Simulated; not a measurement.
# MnGa15N16, PBE +U: a self-consistent calculation at fixed positions

Program: an electronic-structure code (development build), plane waves with its own PAW datasets. The cell is a crystal's, with a point defect. It was generated, and needn't be a real material.

## Input

Lengths are in Å, energies in eV and positions fractional. Keys for the starting density, mixing and convergence are left out.

```yaml
crystal:
  lattice:
    - [6.36245897, 0.0, 0.0]
    - [-3.18122948, 5.5100511, 0.0]
    - [0.0, 0.0, 10.27537123]
  atoms:
    - { symbol: Mn, position: [0.166666667, 0.833333333, 0.0], spin: 3.0 }
    - { symbol: Ga, position: [0.166666667, 0.833333333, 0.5] }
    - { symbol: Ga, position: [0.166666667, 0.333333333, 0.0] }
    - { symbol: Ga, position: [0.166666667, 0.333333333, 0.5] }
    - { symbol: Ga, position: [0.666666667, 0.833333333, 0.0] }
    - { symbol: Ga, position: [0.666666667, 0.833333333, 0.5] }
    - { symbol: Ga, position: [0.666666667, 0.333333333, 0.0] }
    - { symbol: Ga, position: [0.666666667, 0.333333333, 0.5] }
    - { symbol: Ga, position: [0.333333333, 0.666666667, 0.25] }
    - { symbol: Ga, position: [0.333333333, 0.666666667, 0.75] }
    - { symbol: Ga, position: [0.333333333, 0.166666667, 0.25] }
    - { symbol: Ga, position: [0.333333333, 0.166666667, 0.75] }
    - { symbol: Ga, position: [0.833333333, 0.666666667, 0.25] }
    - { symbol: Ga, position: [0.833333333, 0.666666667, 0.75] }
    - { symbol: Ga, position: [0.833333333, 0.166666667, 0.25] }
    - { symbol: Ga, position: [0.833333333, 0.166666667, 0.75] }
    - { symbol: "N", position: [0.166666667, 0.833333333, 0.1895] }
    - { symbol: "N", position: [0.166666667, 0.833333333, 0.6895] }
    - { symbol: "N", position: [0.166666667, 0.333333333, 0.1895] }
    - { symbol: "N", position: [0.166666667, 0.333333333, 0.6895] }
    - { symbol: "N", position: [0.666666667, 0.833333333, 0.1895] }
    - { symbol: "N", position: [0.666666667, 0.833333333, 0.6895] }
    - { symbol: "N", position: [0.666666667, 0.333333333, 0.1895] }
    - { symbol: "N", position: [0.666666667, 0.333333333, 0.6895] }
    - { symbol: "N", position: [0.333333333, 0.666666667, 0.4395] }
    - { symbol: "N", position: [0.333333333, 0.666666667, 0.9395] }
    - { symbol: "N", position: [0.333333333, 0.166666667, 0.4395] }
    - { symbol: "N", position: [0.333333333, 0.166666667, 0.9395] }
    - { symbol: "N", position: [0.833333333, 0.666666667, 0.4395] }
    - { symbol: "N", position: [0.833333333, 0.666666667, 0.9395] }
    - { symbol: "N", position: [0.833333333, 0.166666667, 0.4395] }
    - { symbol: "N", position: [0.833333333, 0.166666667, 0.9395] }
kpoints:
  mp_grid: { grid: [3, 3, 2], shift: [0.0, 0.0, 0.0] }
magnetization:
  spin_polarized: true
scf:
  occupations: { method: fermi_dirac, width: 0.0331 }
hamiltonian:
  pseudopotentials: { kind: paw }
  xc: pbe
  hubbard:
    projectors: all-electron-ortho-atomic
    sites: [{ species: Mn, l: d, u_eff: 6.68 }]
basis:
  ecutwfc: 420
total_charge: 1
```

## Result

- Free energy: -66807.7694 eV per cell, -2087.7428 eV per atom (its zero depends on the PAW datasets)
- Energy extrapolated to zero smearing: -66807.7639 eV per cell
- Valence electrons: 289
- k-points at the start of the run: 6
- Spin: collinear

Electrons near each atom are the smooth valence density's integral over a sphere (radii in Å: Mn 1.40, Ga 1.40, N 1.02). The spheres may overlap, only waves up to 11 Å⁻¹ are summed, and the values aren't ionic charges. The spin moments are the program's own, from other spheres that don't overlap.

| Atom | Electrons | Spin moment, μB |
|---|---|---|
| Mn 1 | 15.09 | 3.54 |
| Ga 2 | 13.02 | 0.00 |
| Ga 3 | 13.00 | 0.00 |
| Ga 4 | 13.02 | 0.00 |
| Ga 5 | 13.00 | 0.00 |
| Ga 6 | 13.02 | 0.00 |
| Ga 7 | 13.00 | 0.00 |
| Ga 8 | 13.02 | 0.00 |
| Ga 9 | 13.00 | 0.00 |
| Ga 10 | 13.00 | 0.00 |
| Ga 11 | 13.00 | 0.00 |
| Ga 12 | 13.00 | 0.00 |
| Ga 13 | 13.00 | 0.00 |
| Ga 14 | 13.00 | 0.00 |
| Ga 15 | 13.02 | 0.00 |
| Ga 16 | 13.02 | 0.00 |
| N 17 | 4.99 | -0.22 |
| N 18 | 5.01 | -0.01 |
| N 19 | 5.01 | -0.01 |
| N 20 | 5.00 | -0.02 |
| N 21 | 5.01 | -0.01 |
| N 22 | 5.00 | -0.02 |
| N 23 | 5.01 | -0.01 |
| N 24 | 5.00 | -0.02 |
| N 25 | 5.00 | -0.03 |
| N 26 | 4.99 | -0.18 |
| N 27 | 5.00 | -0.03 |
| N 28 | 4.99 | -0.18 |
| N 29 | 5.00 | -0.03 |
| N 30 | 4.99 | -0.18 |
| N 31 | 5.00 | -0.01 |
| N 32 | 5.00 | -0.02 |

Eigenvalues of the Hubbard occupation matrices (spin up; spin down):

- Mn 1 3d: 0.84 0.92 0.92 0.99 0.99; 0.04 0.04 0.13 0.13 0.13

Long-wave Fourier components of the smooth valence density, as its integral over the cell times exp(-iG·r), in electrons:

| h k l | d, Å | Re | Im |
|---|---|---|---|
| 0 0 1 | 10.275 | 1.88 | 0.00 |
| 1 0 0 | 5.510 | 0.86 | -1.44 |
| 1 -1 0 | 5.510 | -0.86 | -1.44 |
| 0 1 0 | 5.510 | 0.86 | 1.44 |
| 0 0 2 | 5.138 | 1.68 | -0.04 |
| 1 0 1 | 4.856 | 0.86 | -1.40 |
| 1 0 -1 | 4.856 | 0.80 | -1.44 |
| 1 -1 1 | 4.856 | -0.80 | -1.44 |
| 1 -1 -1 | 4.856 | -0.86 | -1.40 |
| 0 1 1 | 4.856 | 0.80 | 1.44 |
| 0 1 -1 | 4.856 | 0.86 | 1.40 |
| 1 0 2 | 3.758 | 0.77 | -1.28 |
| 1 0 -2 | 3.758 | 0.77 | -1.32 |
| 1 -1 2 | 3.758 | -0.77 | -1.32 |

This state isn't known to be the ground state.
